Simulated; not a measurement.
# Hg4Au2P4, r2SCAN: a self-consistent calculation at fixed positions

Program: an electronic-structure code (development build), plane waves with its own PAW datasets. The cell is a known structure type with other elements put in, at an estimated volume, with no exact symmetry. It was generated, and needn't be a real material.

## Input

Lengths are in Å, energies in eV and positions fractional. Keys for the starting density, mixing and convergence are left out.

```yaml
crystal:
  lattice:
    - [6.11085993, 0.08435573, 0.02020798]
    - [2.96590613, -6.47026645, -0.19546209]
    - [-0.01773775, -0.17001959, -5.48680476]
  atoms:
    - { symbol: Hg, position: [0.790481, 0.401063, 0.772468] }
    - { symbol: Hg, position: [0.201178, 0.572403, 0.258631] }
    - { symbol: Hg, position: [0.411346, 0.167721, 0.749334] }
    - { symbol: Hg, position: [0.582666, 0.856191, 0.241306] }
    - { symbol: Au, position: [0.971329, 0.010646, 0.995125] }
    - { symbol: Au, position: [0.991399, 0.977767, 0.509344] }
    - { symbol: P, position: [0.281784, 0.782427, 0.751297] }
    - { symbol: P, position: [0.698065, 0.218024, 0.276213] }
    - { symbol: P, position: [0.06657, 0.195087, 0.259759] }
    - { symbol: P, position: [0.933465, 0.795665, 0.730003] }
kpoints:
  mp_grid: { grid: [3, 3, 4], shift: [0.5, 0.5, 0.5] }
magnetization:
  spin_polarized: false
scf:
  occupations: { method: fermi_dirac }
  lower_state_search: "off"
hamiltonian:
  pseudopotentials: { kind: paw }
  xc: r2scan
basis:
  ecutwfc: 500
```

## Result

- Free energy: -84665.4889 eV per cell, -8466.5489 eV per atom (its zero depends on the PAW datasets)
- Energy extrapolated to zero smearing: -84665.4212 eV per cell
- Valence electrons: 138
- k-points at the start of the run: 18
- Spin: not polarised

Electrons near each atom are the smooth valence density's integral over a sphere (radii in Å: Hg 1.40, Au 1.40, P 1.39). The spheres may overlap, only waves up to 11 Å⁻¹ are summed, and the values aren't ionic charges.

| Atom | Electrons |
|---|---|
| Hg 1 | 18.54 |
| Hg 2 | 18.52 |
| Hg 3 | 18.54 |
| Hg 4 | 18.55 |
| Au 5 | 18.50 |
| Au 6 | 19.20 |
| P 7 | 5.09 |
| P 8 | 4.91 |
| P 9 | 5.13 |
| P 10 | 6.41 |

Long-wave Fourier components of the smooth valence density, as its integral over the cell times exp(-iG·r), in electrons:

| h k l | d, Å | Re | Im |
|---|---|---|---|
| 0 1 0 | 6.501 | 27.0 | -2.74 |
| 1 0 0 | 5.588 | 17.0 | 3.35 |
| 0 0 1 | 5.479 | 1.16 | 1.36 |
| 1 1 0 | 5.472 | 15.4 | 8.00 |
| 0 1 1 | 4.324 | 29.6 | -2.97 |
| 0 1 -1 | 4.066 | -30.4 | -4.20 |
| 1 0 -1 | 3.975 | 9.54 | 3.45 |
| 1 1 1 | 3.914 | 12.5 | 0.49 |
| 1 0 1 | 3.852 | -11.1 | 5.50 |
| 1 1 -1 | 3.831 | -12.7 | -9.57 |
| 1 -1 0 | 3.581 | 2.42 | 2.75 |
| 1 2 0 | 3.490 | 0.02 | 1.54 |
| 0 2 0 | 3.251 | 19.8 | 5.21 |
| 1 -1 -1 | 3.075 | -46.6 | 0.75 |

This state isn't known to be the ground state.
